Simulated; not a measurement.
# Cu2O2Cl, a composed functional: a self-consistent calculation at fixed positions

Program: an electronic-structure code (development build), plane waves with its own PAW datasets. The cell is a known structure type with other elements put in, at an estimated volume. It was generated, and needn't be a real material.

## Input

Lengths are in Å, energies in eV and positions fractional. Keys for the starting density, mixing and convergence are left out.

```yaml
crystal:
  lattice:
    - [0.0, 3.39570154, 0.0]
    - [3.39570154, 0.0, 0.0]
    - [1.69785127, 1.69785127, -5.64502854]
  atoms:
    - { symbol: Cu, position: [0.15, 0.15, 0.7], spin: 1.0 }
    - { symbol: Cu, position: [0.85, 0.85, 0.3], spin: -1.0 }
    - { symbol: O, position: [0.75, 0.25, 0.5] }
    - { symbol: O, position: [0.25, 0.75, 0.5] }
    - { symbol: Cl, position: [0.5, 0.5, 0.0] }
kpoints:
  mp_grid: { grid: [6, 6, 3], shift: [0, 0, 0] }
magnetization:
  spin_polarized: true
scf:
  occupations: { method: fermi_dirac }
hamiltonian:
  pseudopotentials: { kind: paw }
  xc:
    exchange: pbe
    correlation: pbe
    exx: { coeff: 0.398, omega: 0.116 }
basis:
  ecutwfc: 420
```

## Result

- Free energy: -15456.9460 eV per cell, -3091.3892 eV per atom (its zero depends on the PAW datasets)
- Energy extrapolated to zero smearing: -15456.9421 eV per cell
- Valence electrons: 57
- k-points at the start of the run: 34
- Spin: collinear
- Total spin moment of the cell: about -1.0 μB

Electrons near each atom are the smooth valence density's integral over a sphere (radii in Å: Cu 1.40, O 0.95, Cl 1.28). The spheres may overlap, only waves up to 11 Å⁻¹ are summed, and the values aren't ionic charges. The spin moments are the program's own, from other spheres that don't overlap.

| Atom | Electrons | Spin moment, μB |
|---|---|---|
| Cu 1 | 18.36 | 0.79 |
| Cu 2 | 18.43 | -0.77 |
| O 3 | 5.60 | -0.54 |
| O 4 | 5.60 | -0.54 |
| Cl 5 | 6.25 | 0.00 |

Long-wave Fourier components of the smooth valence density, as its integral over the cell times exp(-iG·r), in electrons:

| h k l | d, Å | Re | Im |
|---|---|---|---|
| 0 0 1 | 5.645 | -16.1 | -0.03 |
| 0 1 0 | 3.252 | 13.5 | 0.08 |
| 1 0 0 | 3.252 | 13.5 | 0.08 |
| 0 1 1 | 3.252 | 13.5 | -0.08 |
| 1 0 1 | 3.252 | 13.5 | -0.08 |
| 0 0 2 | 2.822 | -10.8 | 0.01 |
| 0 1 -1 | 2.521 | -27.8 | -0.02 |
| 1 0 -1 | 2.521 | -27.8 | -0.02 |
| 0 1 2 | 2.521 | -27.8 | 0.02 |
| 1 0 2 | 2.521 | -27.8 | 0.02 |
| 1 1 1 | 2.401 | 20.7 | 0.00 |
| 1 -1 0 | 2.401 | 20.7 | 0.00 |
| 1 1 0 | 2.209 | 1.08 | 0.03 |
| 1 1 2 | 2.209 | 1.08 | -0.03 |

This state isn't known to be the ground state.
